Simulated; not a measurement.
# Rb, r2SCAN: a self-consistent calculation at fixed positions

Program: an electronic-structure code (development build), plane waves with its own PAW datasets. The cell is a known structure type with other elements put in, at an estimated volume. It was generated, and needn't be a real material.

## Input

Lengths are in Å, energies in eV and positions fractional. Keys for the starting density, mixing and convergence are left out.

```yaml
crystal:
  lattice:
    - [-2.941797, 2.941797, 2.941797]
    - [2.941797, -2.941797, 2.941797]
    - [2.941797, 2.941797, -2.941797]
  atoms:
    - { symbol: Rb, position: [0.0, 0.0, 0.0] }
kpoints:
  mp_grid: { grid: [4, 4, 4], shift: [0.5, 0.5, 0.5] }
magnetization:
  spin_polarized: false
scf:
  occupations: { method: fermi_dirac }
  lower_state_search: "off"
hamiltonian:
  pseudopotentials: { kind: paw }
  xc: r2scan
basis:
  ecutwfc: 500
```

## Result

- Free energy: -3278.0179 eV per cell, -3278.0179 eV per atom (its zero depends on the PAW datasets)
- Energy extrapolated to zero smearing: -3277.9967 eV per cell
- Valence electrons: 9
- k-points at the start of the run: 6
- Spin: not polarised

Electrons near each atom are the smooth valence density's integral over a sphere (radii in Å: Rb 1.40). The spheres may overlap, only waves up to 11 Å⁻¹ are summed, and the values aren't ionic charges.

| Atom | Electrons |
|---|---|
| Rb 1 | 7.43 |

Long-wave Fourier components of the smooth valence density, as its integral over the cell times exp(-iG·r), in electrons:

| h k l | d, Å | Re | Im |
|---|---|---|---|
| 0 0 1 | 4.160 | 5.67 | 0.00 |
| 0 1 0 | 4.160 | 5.67 | 0.00 |
| 0 1 -1 | 4.160 | 5.67 | 0.00 |
| 1 0 0 | 4.160 | 5.67 | 0.00 |
| 1 0 -1 | 4.160 | 5.67 | 0.00 |
| 1 -1 0 | 4.160 | 5.67 | 0.00 |
| 1 1 -1 | 2.942 | 4.10 | 0.00 |
| 1 -1 1 | 2.942 | 4.10 | 0.00 |
| 1 -1 -1 | 2.942 | 4.10 | 0.00 |
| 0 1 1 | 2.402 | 2.94 | 0.00 |
| 0 1 -2 | 2.402 | 2.94 | 0.00 |
| 0 2 -1 | 2.402 | 2.94 | 0.00 |
| 1 0 1 | 2.402 | 2.94 | 0.00 |
| 1 0 -2 | 2.402 | 2.94 | 0.00 |

This state isn't known to be the ground state.
